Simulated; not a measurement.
# P2Ge2, r2SCAN with spin-orbit coupling: a self-consistent calculation at fixed positions

Program: an electronic-structure code (development build), plane waves with its own PAW datasets. The cell is strained, with displaced atoms. It was generated, and needn't be a real material.

## Input

Lengths are in Å, energies in eV and positions fractional. Keys for the starting density, mixing and convergence are left out.

```yaml
crystal:
  lattice:
    - [-1.816085, 1.677802, 2.830492]
    - [3.467201, 0.017504, -0.115873]
    - [1.851093, 5.306457, -2.981652]
  atoms:
    - { symbol: P, position: [0.112368, 0.433932, 0.279074] }
    - { symbol: P, position: [0.655834, 0.434487, 0.82104] }
    - { symbol: Ge, position: [0.994279, 0.935257, 0.986936] }
    - { symbol: Ge, position: [0.410633, 0.040813, 0.502634] }
kpoints:
  mp_grid: { grid: [6, 6, 3], shift: [0.5, 0.5, 0.5] }
magnetization:
  noncollinear: true
  spin_orbit: true
scf:
  occupations: { method: methfessel_paxton, width: 0.0944 }
hamiltonian:
  pseudopotentials: { kind: paw_fr }
  xc: r2scan
basis:
  ecutwfc: 500
```

## Result

- Free energy: -10116.4697 eV per cell, -2529.1174 eV per atom (its zero depends on the PAW datasets)
- Energy extrapolated to zero smearing: -10116.4693 eV per cell
- Valence electrons: 38
- k-points at the start of the run: 54
- Spin: spinor wavefunctions, with every site's spin moment under 0.01 μB

Electrons near each atom are the smooth valence density's integral over a sphere (radii in Å: P 1.39, Ge 1.40). The spheres may overlap, only waves up to 11 Å⁻¹ are summed, and the values aren't ionic charges.

| Atom | Electrons |
|---|---|
| P 1 | 4.70 |
| P 2 | 4.88 |
| Ge 3 | 13.46 |
| Ge 4 | 12.96 |

Long-wave Fourier components of the smooth valence density, as the integral over the cell of the density times exp(-iG·r), in electrons:

| h k l | d, Å | Re | Im |
|---|---|---|---|
| 0 0 1 | 6.041 | 0.91 | 0.89 |
| 1 0 0 | 3.239 | 1.97 | -4.58 |
| 1 -1 -1 | 3.036 | 12.3 | 0.75 |
| 0 0 2 | 3.021 | 16.4 | 3.33 |
| 1 -1 0 | 3.011 | 1.91 | -10.7 |
| 0 1 1 | 2.939 | -1.19 | 6.94 |
| 1 0 1 | 2.908 | 14.6 | 4.74 |
| 0 1 0 | 2.863 | 14.8 | 0.06 |
| 1 0 -1 | 2.804 | 18.6 | 7.31 |
| 1 -1 -2 | 2.488 | 1.59 | -11.1 |
| 0 1 2 | 2.467 | 17.3 | 1.75 |
| 1 -1 1 | 2.448 | 16.0 | 3.64 |
| 0 1 -1 | 2.337 | -0.33 | 4.44 |
| 1 0 2 | 2.259 | 0.37 | -2.49 |

This state isn't known to be the ground state.
